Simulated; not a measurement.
# Br6Ni, a composed functional: a self-consistent calculation at fixed positions

Program: an electronic-structure code (development build), plane waves with its own PAW datasets. The system is an isolated atom, molecule or cluster in a periodic box.

## Input

Lengths are in Å, energies in eV and positions fractional. Keys for the starting density, mixing and convergence are left out.

```yaml
crystal:
  lattice:
    - [13.389777, 0.0, 0.0]
    - [0.0, 13.264443, 0.0]
    - [0.0, 0.0, 12.920555]
  atoms:
    - { symbol: Br, position: [0.682738773, 0.5352846, 0.467620901] }
    - { symbol: Br, position: [0.538932441, 0.43423922, 0.671217153] }
    - { symbol: Br, position: [0.485525399, 0.679741018, 0.556289223] }
    - { symbol: Br, position: [0.514762723, 0.320258982, 0.438480685] }
    - { symbol: Br, position: [0.455985801, 0.563245414, 0.328782847] }
    - { symbol: Br, position: [0.317261227, 0.469147162, 0.534337886] }
    - { symbol: Ni, position: [0.500165856, 0.500056172, 0.499578802] }
kpoints:
  mp_grid: { grid: [1, 1, 1], shift: [0.0, 0.0, 0.0] }
magnetization:
  spin_polarized: false
scf:
  occupations: { method: fermi_dirac }
  lower_state_search: "off"
hamiltonian:
  pseudopotentials: { kind: paw }
  xc: { exchange: rpbe, correlation: vwn5 }
basis:
  ecutwfc: 420
```

## Result

- Free energy: -22854.0056 eV per cell, -3264.8579 eV per atom (its zero depends on the PAW datasets)
- Energy extrapolated to zero smearing: -22853.7936 eV per cell
- Valence electrons: 60
- k-points at the start of the run: 1
- Spin: not polarised

Electrons near each atom are the smooth valence density's integral over a sphere (radii in Å: Br 1.40, Ni 1.38). The spheres may overlap, only waves up to 11 Å⁻¹ are summed, and the values aren't ionic charges.

| Atom | Electrons |
|---|---|
| Br 1 | 5.87 |
| Br 2 | 5.89 |
| Br 3 | 5.87 |
| Br 4 | 5.87 |
| Br 5 | 5.89 |
| Br 6 | 5.87 |
| Ni 7 | 17.39 |

Long-wave Fourier components of the smooth valence density, as its integral over the cell times exp(-iG·r), in electrons:

| h k l | d, Å | Re | Im |
|---|---|---|---|
| 1 0 0 | 13.390 | -49.3 | -0.17 |
| 0 1 0 | 13.264 | -48.7 | 0.09 |
| 0 0 1 | 12.921 | -49.4 | -0.17 |
| 1 1 0 | 9.423 | 39.1 | 0.23 |
| 1 -1 0 | 9.423 | 39.2 | 0.16 |
| 1 0 1 | 9.298 | 40.0 | 0.22 |
| 1 0 -1 | 9.298 | 40.1 | -0.11 |
| 0 1 1 | 9.255 | 40.8 | -0.12 |
| 0 1 -1 | 9.255 | 39.3 | -0.28 |
| 1 1 1 | 7.614 | -31.2 | -0.12 |
| 1 1 -1 | 7.614 | -30.7 | 0.13 |
| 1 -1 1 | 7.614 | -32.0 | -0.20 |
| 1 -1 -1 | 7.614 | -32.8 | -0.13 |
| 2 0 0 | 6.695 | 30.4 | 0.26 |

This state isn't known to be the ground state.
